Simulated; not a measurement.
# Cl8Cs2Pd2, a composed functional: a self-consistent calculation at fixed positions

Program: an electronic-structure code (development build), plane waves with its own PAW datasets. The cell is a known structure type with other elements put in, at an estimated volume. It was generated, and needn't be a real material.

## Input

Lengths are in Å, energies in eV and positions fractional. Keys for the starting density, mixing and convergence are left out.

```yaml
crystal:
  lattice:
    - [0.0, 5.963673, 0.0]
    - [1.359732, -2.981836, 6.173169]
    - [9.861987, 0.0, 0.0]
  atoms:
    - { symbol: Cl, position: [0.313, 0.0374, 0.1446] }
    - { symbol: Cl, position: [0.7756, 0.9626, 0.3554] }
    - { symbol: Cl, position: [0.687, 0.9626, 0.8554] }
    - { symbol: Cl, position: [0.2244, 0.0374, 0.6446] }
    - { symbol: Cs, position: [0.7263, 0.5, 0.75] }
    - { symbol: Cs, position: [0.2737, 0.5, 0.25] }
    - { symbol: Cl, position: [0.1645, 0.371, 0.9306] }
    - { symbol: Cl, position: [0.2935, 0.629, 0.5694] }
    - { symbol: Cl, position: [0.8355, 0.629, 0.0694] }
    - { symbol: Cl, position: [0.7065, 0.371, 0.4306] }
    - { symbol: Pd, position: [0.0, 0.0, 0.0] }
    - { symbol: Pd, position: [0.5, 0.0, 0.5] }
kpoints:
  mp_grid: { grid: [4, 3, 2], shift: [0.0, 0.5, 0.5] }
magnetization:
  spin_polarized: false
scf:
  occupations: { method: fermi_dirac }
  lower_state_search: "off"
hamiltonian:
  pseudopotentials: { kind: paw }
  xc: { exchange: { rpw86: 0.58, rpbe: 0.42 }, correlation: pbesol }
basis:
  ecutwfc: 420
```

## Result

- Free energy: -34211.4074 eV per cell, -2850.9506 eV per atom (its zero depends on the PAW datasets)
- Energy extrapolated to zero smearing: -34211.1788 eV per cell
- Valence electrons: 110
- k-points at the start of the run: 12
- Spin: not polarised

Electrons near each atom are the smooth valence density's integral over a sphere (radii in Å: Cl 1.28, Cs 1.40, Pd 1.40). The spheres may overlap, only waves up to 11 Å⁻¹ are summed, and the values aren't ionic charges.

| Atom | Electrons |
|---|---|
| Cl 1 | 6.17 |
| Cl 2 | 6.17 |
| Cl 3 | 6.17 |
| Cl 4 | 6.17 |
| Cs 5 | 6.69 |
| Cs 6 | 6.69 |
| Cl 7 | 6.20 |
| Cl 8 | 6.20 |
| Cl 9 | 6.20 |
| Cl 10 | 6.20 |
| Pd 11 | 17.29 |
| Pd 12 | 17.29 |

Long-wave Fourier components of the smooth valence density, as its integral over the cell times exp(-iG·r), in electrons:

| h k l | d, Å | Re | Im |
|---|---|---|---|
| 0 1 0 | 6.173 | 25.2 | 0.00 |
| 1 0 0 | 5.370 | -1.63 | 0.00 |
| 1 -1 0 | 5.370 | 1.63 | 0.00 |
| 1 0 1 | 4.889 | 31.4 | 0.00 |
| 1 -1 -1 | 4.889 | 31.4 | 0.00 |
| 0 0 2 | 4.816 | 27.0 | 0.00 |
| 1 0 -1 | 4.514 | 34.8 | 0.00 |
| 1 -1 1 | 4.514 | 34.8 | 0.00 |
| 0 1 2 | 4.268 | 31.3 | 0.00 |
| 1 0 2 | 3.764 | -14.3 | 0.00 |
| 1 -1 -2 | 3.764 | 14.3 | 0.00 |
| 0 1 -2 | 3.454 | 16.2 | 0.00 |
| 1 0 -2 | 3.429 | 18.7 | 0.00 |
| 1 -1 2 | 3.429 | -18.7 | 0.00 |

This state isn't known to be the ground state.
